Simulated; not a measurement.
# In4Sb8Cd2, PBE: a self-consistent calculation at fixed positions

Program: an electronic-structure code (development build), plane waves with its own PAW datasets. The cell is a known structure type with other elements put in, then strained and with its atoms displaced. It was generated, and needn't be a real material.

## Input

Lengths are in Å, energies in eV and positions fractional. Keys for the starting density, mixing and convergence are left out.

```yaml
crystal:
  lattice:
    - [0.060819, 5.326996, 5.471133]
    - [5.784272, -0.075999, 5.60795]
    - [5.670822, 5.350364, 0.037451]
  atoms:
    - { symbol: In, position: [0.638457, 0.655203, 0.596357] }
    - { symbol: In, position: [0.131457, 0.62398, 0.609552] }
    - { symbol: In, position: [0.589324, 0.639089, 0.124796] }
    - { symbol: In, position: [0.6436, 0.117724, 0.633371] }
    - { symbol: Sb, position: [0.858256, 0.844515, 0.856952] }
    - { symbol: Sb, position: [0.852538, 0.379227, 0.383556] }
    - { symbol: Sb, position: [0.898235, 0.864085, 0.39751] }
    - { symbol: Sb, position: [0.405975, 0.84847, 0.36916] }
    - { symbol: Sb, position: [0.408015, 0.868252, 0.866149] }
    - { symbol: Sb, position: [0.40586, 0.377261, 0.378222] }
    - { symbol: Sb, position: [0.898473, 0.400619, 0.871024] }
    - { symbol: Sb, position: [0.418745, 0.379298, 0.819481] }
    - { symbol: Cd, position: [0.995942, 0.009622, 0.015573] }
    - { symbol: Cd, position: [0.207985, 0.285127, 0.243032] }
kpoints:
  mp_grid: { grid: [3, 3, 3], shift: [0.0, 0.5, 0.5] }
magnetization:
  spin_polarized: false
scf:
  occupations: { method: fermi_dirac }
  lower_state_search: "off"
hamiltonian:
  pseudopotentials: { kind: paw }
  xc: pbe
basis:
  ecutwfc: 420
```

## Result

- Free energy: -90760.5742 eV per cell, -6482.8982 eV per atom (its zero depends on the PAW datasets)
- Energy extrapolated to zero smearing: -90760.4633 eV per cell
- Valence electrons: 212
- k-points at the start of the run: 14
- Spin: not polarised

Electrons near each atom are the smooth valence density's integral over a sphere (radii in Å: In 1.40, Sb 1.40, Cd 1.40). The spheres may overlap, only waves up to 11 Å⁻¹ are summed, and the values aren't ionic charges.

| Atom | Electrons |
|---|---|
| In 1 | 11.92 |
| In 2 | 12.12 |
| In 3 | 12.16 |
| In 4 | 12.14 |
| Sb 5 | 13.41 |
| Sb 6 | 13.52 |
| Sb 7 | 13.55 |
| Sb 8 | 13.36 |
| Sb 9 | 13.46 |
| Sb 10 | 13.36 |
| Sb 11 | 13.32 |
| Sb 12 | 13.30 |
| Cd 13 | 19.11 |
| Cd 14 | 19.17 |

Long-wave Fourier components of the smooth valence density, as its integral over the cell times exp(-iG·r), in electrons:

| h k l | d, Å | Re | Im |
|---|---|---|---|
| 0 1 0 | 6.506 | -5.80 | 5.83 |
| 1 1 1 | 6.385 | -10.6 | -13.9 |
| 0 0 1 | 6.336 | -5.81 | 0.20 |
| 1 0 0 | 6.297 | -0.32 | 6.20 |
| 0 1 1 | 5.695 | 2.43 | 0.69 |
| 1 1 0 | 5.518 | -1.48 | -1.52 |
| 1 0 1 | 5.376 | -2.97 | -6.72 |
| 1 2 1 | 4.026 | 34.8 | -3.22 |
| 1 -1 0 | 3.927 | 29.3 | 11.1 |
| 1 0 -1 | 3.903 | 32.6 | 2.35 |
| 1 1 2 | 3.892 | 33.3 | -9.50 |
| 0 1 -1 | 3.886 | 31.1 | -4.37 |
| 2 1 1 | 3.816 | 30.0 | -6.10 |
| 0 2 1 | 3.450 | 29.2 | 19.0 |

This state isn't known to be the ground state.
